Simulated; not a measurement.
# Ba2Ti2O6, PBE: a self-consistent calculation at fixed positions

Program: an electronic-structure code (development build), plane waves with its own PAW datasets. The cell matches entry 9014273 of the Crystallography Open Database, at 0.975 times its volume per atom.

## Input

Lengths are in Å, energies in eV and positions fractional. Keys for the starting density, mixing and convergence are left out.

```yaml
crystal:
  lattice:
    - [3.95293193, 0.0, 3.99260009]
    - [0.0, 3.95293193, 0.0]
    - [3.95293193, 0.0, -3.99260009]
  atoms:
    - { symbol: Ba, position: [0.0, 0.0, 0.0] }
    - { symbol: Ba, position: [0.5, 0.0, 0.5] }
    - { symbol: Ti, position: [0.3825, 0.5, 0.1175] }
    - { symbol: Ti, position: [0.8825, 0.5, 0.6175] }
    - { symbol: O, position: [0.2385, 0.5, 0.2615] }
    - { symbol: O, position: [0.7385, 0.5, 0.7615] }
    - { symbol: O, position: [0.368, 0.0, 0.132] }
    - { symbol: O, position: [0.868, 0.0, 0.632] }
    - { symbol: O, position: [0.118, 0.5, 0.882] }
    - { symbol: O, position: [0.618, 0.5, 0.382] }
kpoints:
  mp_grid: { grid: [3, 5, 3], shift: [0.0, 0.0, 0.0] }
magnetization:
  spin_polarized: true
scf:
  occupations: { method: cold, width: 0.0128 }
hamiltonian:
  pseudopotentials: { kind: paw }
  xc: pbe
basis:
  ecutwfc: 420
```

## Result

- Free energy: -20281.1293 eV per cell, -2028.1129 eV per atom (its zero depends on the PAW datasets)
- Energy extrapolated to zero smearing: -20281.1293 eV per cell
- Valence electrons: 80
- k-points at the start of the run: 12
- Spin: collinear, with every site's spin moment under 0.01 μB

Electrons near each atom are the smooth valence density's integral over a sphere (radii in Å: Ba 1.40, Ti 1.40, O 0.95). The spheres may overlap, only waves up to 11 Å⁻¹ are summed, and the values aren't ionic charges.

| Atom | Electrons |
|---|---|
| Ba 1 | 8.04 |
| Ba 2 | 8.04 |
| Ti 3 | 15.65 |
| Ti 4 | 15.65 |
| O 5 | 7.42 |
| O 6 | 7.42 |
| O 7 | 5.91 |
| O 8 | 5.91 |
| O 9 | 5.91 |
| O 10 | 5.91 |

Long-wave Fourier components of the smooth valence density, as its integral over the cell times exp(-iG·r), in electrons:

| h k l | d, Å | Re | Im |
|---|---|---|---|
| 1 0 -1 | 3.993 | 20.8 | -36.9 |
| 0 1 0 | 3.953 | -17.0 | 0.00 |
| 1 0 1 | 3.953 | -17.0 | 0.00 |
| 0 0 2 | 2.809 | -0.78 | -13.0 |
| 1 1 -1 | 2.809 | -0.78 | 13.0 |
| 1 -1 -1 | 2.809 | -0.78 | 13.0 |
| 2 0 0 | 2.809 | -0.78 | 13.0 |
| 1 1 1 | 2.795 | 11.2 | 0.00 |
| 1 -1 1 | 2.795 | 11.2 | 0.00 |
| 0 1 2 | 2.290 | 8.18 | -3.98 |
| 0 1 -2 | 2.290 | 8.18 | 3.98 |
| 2 1 0 | 2.290 | 8.18 | 3.98 |
| 2 -1 0 | 2.290 | 8.18 | 3.98 |
| 2 0 -2 | 1.996 | -13.7 | 1.84 |

This state isn't known to be the ground state.
